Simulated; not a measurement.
# Au6Cd2, PBE: a self-consistent calculation at fixed positions

Program: an electronic-structure code (development build), plane waves with its own PAW datasets. The cell is a known structure type with other elements put in, at an estimated volume. It was generated, and needn't be a real material.

## Input

Lengths are in Å, energies in eV and positions fractional. Keys for the starting density, mixing and convergence are left out.

```yaml
crystal:
  lattice:
    - [0.0, 0.0, 6.644525]
    - [5.350171, -3.788545, 3.322263]
    - [5.350171, 3.788545, -3.322263]
  atoms:
    - { symbol: Au, position: [0.5, 0.0, 0.5] }
    - { symbol: Au, position: [0.0, 0.0, 0.5] }
    - { symbol: Au, position: [0.5, 0.5, 0.0] }
    - { symbol: Au, position: [0.0, 0.5, 0.0] }
    - { symbol: Cd, position: [0.5, 0.0, 0.0] }
    - { symbol: Au, position: [0.5, 0.5, 0.5] }
    - { symbol: Au, position: [0.0, 0.5, 0.5] }
    - { symbol: Cd, position: [0.0, 0.0, 0.0] }
kpoints:
  mp_grid: { grid: [4, 3, 3], shift: [0.5, 0.5, 0.5] }
magnetization:
  spin_polarized: false
scf:
  occupations: { method: gaussian, width: 0.2659 }
  lower_state_search: "off"
hamiltonian:
  pseudopotentials: { kind: paw }
  xc: pbe
basis:
  ecutwfc: 420
```

## Result

- Free energy: -95397.0962 eV per cell, -11924.6370 eV per atom (its zero depends on the PAW datasets)
- Energy extrapolated to zero smearing: -95397.0090 eV per cell
- Valence electrons: 154
- k-points at the start of the run: 12
- Spin: not polarised

Electrons near each atom are the smooth valence density's integral over a sphere (radii in Å: Au 1.40, Cd 1.40). The spheres may overlap, only waves up to 11 Å⁻¹ are summed, and the values aren't ionic charges.

| Atom | Electrons |
|---|---|
| Au 1 | 17.50 |
| Au 2 | 17.50 |
| Au 3 | 17.50 |
| Au 4 | 17.50 |
| Cd 5 | 18.45 |
| Au 6 | 17.48 |
| Au 7 | 17.48 |
| Cd 8 | 18.45 |

Long-wave Fourier components of the smooth valence density, as its integral over the cell times exp(-iG·r), in electrons:

| h k l | d, Å | Re | Im |
|---|---|---|---|
| 0 0 1 | 6.184 | 2.09 | 0.00 |
| 0 1 0 | 6.184 | 2.09 | 0.00 |
| 0 1 1 | 5.350 | 2.18 | 0.00 |
| 0 1 -1 | 3.788 | 2.84 | 0.00 |
| 2 1 -1 | 3.322 | 3.08 | 0.00 |
| 0 1 2 | 3.227 | 3.25 | 0.00 |
| 0 2 1 | 3.227 | 3.25 | 0.00 |
| 0 0 2 | 3.092 | 99.4 | 0.00 |
| 0 2 0 | 3.092 | 99.4 | 0.00 |
| 2 0 -1 | 2.927 | 3.45 | 0.00 |
| 2 1 0 | 2.927 | 3.45 | 0.00 |
| 2 1 -2 | 2.927 | 3.45 | 0.00 |
| 2 2 -1 | 2.927 | 3.45 | 0.00 |
| 2 0 -2 | 2.822 | 92.2 | 0.00 |

This state isn't known to be the ground state.
